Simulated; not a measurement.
# Zr8C4S4, PBE: a self-consistent calculation at fixed positions

Program: an electronic-structure code (development build), plane waves with its own PAW datasets. The cell is a slab in vacuum. It was generated, and needn't be a real material.

## Input

Lengths are in Å, energies in eV and positions fractional. Keys for the starting density, mixing and convergence are left out.

```yaml
crystal:
  lattice:
    - [3.448797, 0.0, 0.0]
    - [-0.009167, 12.320855, 0.0]
    - [0.0, 0.0, 15.969579]
  atoms:
    - { symbol: Zr, position: [0.607689, 0.096412, 0.105467] }
    - { symbol: Zr, position: [0.118718, 0.077866, 0.279177] }
    - { symbol: Zr, position: [0.054997, 0.599584, 0.156067] }
    - { symbol: Zr, position: [0.615678, 0.611667, 0.338662] }
    - { symbol: Zr, position: [0.582203, 0.419789, 0.076325] }
    - { symbol: Zr, position: [0.045382, 0.419351, 0.281982] }
    - { symbol: Zr, position: [0.059037, 0.886984, 0.165741] }
    - { symbol: Zr, position: [0.557473, 0.885127, 0.355238] }
    - { symbol: C, position: [0.94679, 0.000801, 0.043788] }
    - { symbol: C, position: [0.502536, 0.017202, 0.208865] }
    - { symbol: C, position: [0.07965, 0.516943, 0.04306] }
    - { symbol: C, position: [0.564786, 0.539219, 0.195999] }
    - { symbol: S, position: [0.059988, 0.257274, 0.159062] }
    - { symbol: S, position: [0.552758, 0.260769, 0.345274] }
    - { symbol: S, position: [0.631033, 0.759136, 0.077181] }
    - { symbol: S, position: [0.026228, 0.733396, 0.290426] }
kpoints:
  mp_grid: { grid: [5, 2, 1], shift: [0.5, 0.5, 0.0] }
magnetization:
  spin_polarized: false
scf:
  occupations: { method: fermi_dirac }
  lower_state_search: "off"
hamiltonian:
  pseudopotentials: { kind: paw }
  xc: pbe
basis:
  ecutwfc: 420
```

## Result

- Free energy: -38083.1675 eV per cell, -2380.1980 eV per atom (its zero depends on the PAW datasets)
- Energy extrapolated to zero smearing: -38082.9565 eV per cell
- Valence electrons: 136
- k-points at the start of the run: 5
- Spin: not polarised

Electrons near each atom are the smooth valence density's integral over a sphere (radii in Å: Zr 1.40, C 1.06, S 1.32). The spheres may overlap, only waves up to 11 Å⁻¹ are summed, and the values aren't ionic charges.

| Atom | Electrons |
|---|---|
| Zr 1 | 10.66 |
| Zr 2 | 10.35 |
| Zr 3 | 10.82 |
| Zr 4 | 10.30 |
| Zr 5 | 10.17 |
| Zr 6 | 9.91 |
| Zr 7 | 10.04 |
| Zr 8 | 9.91 |
| C 9 | 3.57 |
| C 10 | 4.18 |
| C 11 | 3.75 |
| C 12 | 4.03 |
| S 13 | 5.35 |
| S 14 | 5.21 |
| S 15 | 5.24 |
| S 16 | 5.74 |

Long-wave Fourier components of the smooth valence density, as the integral over the cell of the density times exp(-iG·r), in electrons:

| h k l | d, Å | Re | Im |
|---|---|---|---|
| 0 0 1 | 15.970 | 27.7 | -102 |
| 0 1 0 | 12.321 | -2.04 | 7.06 |
| 0 1 1 | 9.755 | 3.55 | -3.73 |
| 0 1 -1 | 9.755 | -8.28 | -4.44 |
| 0 0 2 | 7.985 | -33.3 | -20.1 |
| 0 1 2 | 6.701 | -6.51 | -2.72 |
| 0 1 -2 | 6.701 | 2.79 | -2.90 |
| 0 2 0 | 6.160 | 21.3 | -3.06 |
| 0 2 1 | 5.748 | 8.10 | -16.4 |
| 0 2 -1 | 5.748 | 15.9 | 12.0 |
| 0 0 3 | 5.323 | 9.95 | -12.3 |
| 0 1 3 | 4.887 | -2.76 | 1.72 |
| 0 1 -3 | 4.887 | -6.26 | 0.04 |
| 0 2 2 | 4.878 | -7.07 | -5.46 |

This state isn't known to be the ground state.
